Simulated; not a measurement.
# C4Pt2Rb4, r2SCAN: a self-consistent calculation at fixed positions

Program: an electronic-structure code (development build), plane waves with its own PAW datasets. The cell is strained, with displaced atoms. It was generated, and needn't be a real material.

## Input

Lengths are in Å, energies in eV and positions fractional. Keys for the starting density, mixing and convergence are left out.

```yaml
crystal:
  lattice:
    - [5.484418, 0.035494, -0.007362]
    - [-2.71147, 4.765852, 0.059535]
    - [-0.014328, 0.125523, 10.754169]
  atoms:
    - { symbol: C, position: [0.017132, 0.002136, 0.207065] }
    - { symbol: C, position: [0.011297, 0.019536, 0.698999] }
    - { symbol: C, position: [0.994159, 0.024252, 0.32542] }
    - { symbol: C, position: [0.021993, 0.974908, 0.810084] }
    - { symbol: Pt, position: [0.963852, 0.011033, 0.994403] }
    - { symbol: Pt, position: [0.017926, 0.014593, 0.516692] }
    - { symbol: Rb, position: [0.332323, 0.634592, 0.146761] }
    - { symbol: Rb, position: [0.335771, 0.674179, 0.623047] }
    - { symbol: Rb, position: [0.675344, 0.340824, 0.350511] }
    - { symbol: Rb, position: [0.653072, 0.34728, 0.860817] }
kpoints:
  mp_grid: { grid: [4, 4, 2], shift: [0.5, 0.5, 0.0] }
magnetization:
  spin_polarized: false
scf:
  occupations: { method: fermi_dirac, width: 0.0191 }
  lower_state_search: "off"
hamiltonian:
  pseudopotentials: { kind: paw }
  xc: r2scan
basis:
  ecutwfc: 500
```

## Result

- Free energy: -39192.2166 eV per cell, -3919.2217 eV per atom (its zero depends on the PAW datasets)
- Energy extrapolated to zero smearing: -39192.2166 eV per cell
- Valence electrons: 88
- k-points at the start of the run: 16
- Spin: not polarised

Electrons near each atom are the smooth valence density's integral over a sphere (radii in Å: C 1.06, Pt 1.40, Rb 1.40). The spheres may overlap, only waves up to 11 Å⁻¹ are summed, and the values aren't ionic charges.

| Atom | Electrons |
|---|---|
| C 1 | 4.08 |
| C 2 | 4.44 |
| C 3 | 4.19 |
| C 4 | 4.38 |
| Pt 5 | 17.01 |
| Pt 6 | 17.24 |
| Rb 7 | 7.47 |
| Rb 8 | 7.47 |
| Rb 9 | 7.46 |
| Rb 10 | 7.47 |

Long-wave Fourier components of the smooth valence density, as the integral over the cell of the density times exp(-iG·r), in electrons:

| h k l | d, Å | Re | Im |
|---|---|---|---|
| 0 0 1 | 10.752 | -0.91 | 1.39 |
| 0 0 2 | 5.376 | 15.3 | -0.96 |
| 1 0 0 | 4.784 | 29.5 | 0.65 |
| 0 1 0 | 4.782 | 28.5 | -2.96 |
| 1 -1 0 | 4.731 | 31.1 | 3.47 |
| 0 1 1 | 4.408 | -1.88 | 2.80 |
| 1 0 1 | 4.386 | -0.39 | 6.88 |
| 1 0 -1 | 4.356 | -1.25 | 3.32 |
| 1 -1 -1 | 4.353 | -1.40 | 0.79 |
| 0 1 -1 | 4.332 | -0.18 | -3.65 |
| 1 -1 1 | 4.308 | 2.45 | 5.08 |
| 0 1 2 | 3.615 | 35.1 | -1.28 |
| 1 0 2 | 3.590 | 0.39 | 0.37 |
| 0 0 3 | 3.584 | 0.15 | 7.65 |

This state isn't known to be the ground state.
